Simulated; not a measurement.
# F5Rb2KCr, revPBE: a self-consistent calculation at fixed positions

Program: an electronic-structure code (development build), plane waves with its own PAW datasets. The cell is a crystal's, with a point defect. It was generated, and needn't be a real material.

## Input

Lengths are in Å, energies in eV and positions fractional. Keys for the starting density, mixing and convergence are left out.

```yaml
crystal:
  lattice:
    - [0.055069, 4.433373, 4.387529]
    - [4.362043, -0.011618, 4.454216]
    - [4.360514, 4.498531, -0.01009]
  atoms:
    - { symbol: F, position: [0.746216, 0.246577, 0.241316] }
    - { symbol: F, position: [0.215608, 0.784086, 0.213218] }
    - { symbol: F, position: [0.211779, 0.798419, 0.784594] }
    - { symbol: F, position: [0.78827, 0.214973, 0.805239] }
    - { symbol: F, position: [0.225424, 0.230989, 0.759916] }
    - { symbol: Rb, position: [0.255557, 0.274877, 0.24111] }
    - { symbol: Rb, position: [0.750766, 0.744579, 0.782689] }
    - { symbol: K, position: [0.536346, 0.475024, 0.469117] }
    - { symbol: Cr, position: [0.967702, 0.036764, 0.993253] }
kpoints:
  mp_grid: { grid: [4, 4, 4], shift: [0.0, 0.0, 0.0] }
magnetization:
  spin_polarized: false
scf:
  occupations: { method: gaussian, width: 0.2209 }
  lower_state_search: "off"
hamiltonian:
  pseudopotentials: { kind: paw }
  xc: revpbe
basis:
  ecutwfc: 420
```

## Result

- Free energy: -15520.1243 eV per cell, -1724.4583 eV per atom (its zero depends on the PAW datasets)
- Energy extrapolated to zero smearing: -15519.9317 eV per cell
- Valence electrons: 76
- k-points at the start of the run: 36
- Spin: not polarised

Electrons near each atom are the smooth valence density's integral over a sphere (radii in Å: F 0.96, Rb 1.40, K 1.40, Cr 1.40). The spheres may overlap, only waves up to 11 Å⁻¹ are summed, and the values aren't ionic charges.

| Atom | Electrons |
|---|---|
| F 1 | 6.78 |
| F 2 | 6.70 |
| F 3 | 6.71 |
| F 4 | 6.84 |
| F 5 | 6.71 |
| Rb 6 | 7.46 |
| Rb 7 | 7.46 |
| K 8 | 8.15 |
| Cr 9 | 14.53 |

Long-wave Fourier components of the smooth valence density, as its integral over the cell times exp(-iG·r), in electrons:

| h k l | d, Å | Re | Im |
|---|---|---|---|
| 0 1 0 | 5.121 | 8.97 | -10.3 |
| 0 0 1 | 5.118 | 12.4 | 5.09 |
| 1 1 1 | 5.105 | 12.3 | -7.62 |
| 1 0 0 | 5.020 | 9.83 | -2.52 |
| 1 0 1 | 4.471 | 13.8 | 5.61 |
| 1 1 0 | 4.425 | 25.2 | -1.68 |
| 0 1 1 | 4.333 | 12.5 | 4.11 |
| 0 1 -1 | 3.173 | 19.1 | -4.91 |
| 1 1 2 | 3.131 | 8.82 | 3.99 |
| 2 1 1 | 3.118 | 19.4 | -0.76 |
| 1 2 1 | 3.116 | 18.4 | -2.54 |
| 1 -1 0 | 3.093 | 7.22 | -0.21 |
| 1 0 -1 | 3.076 | 17.6 | -3.07 |
| 1 0 2 | 2.705 | -3.86 | 8.16 |

This state isn't known to be the ground state.
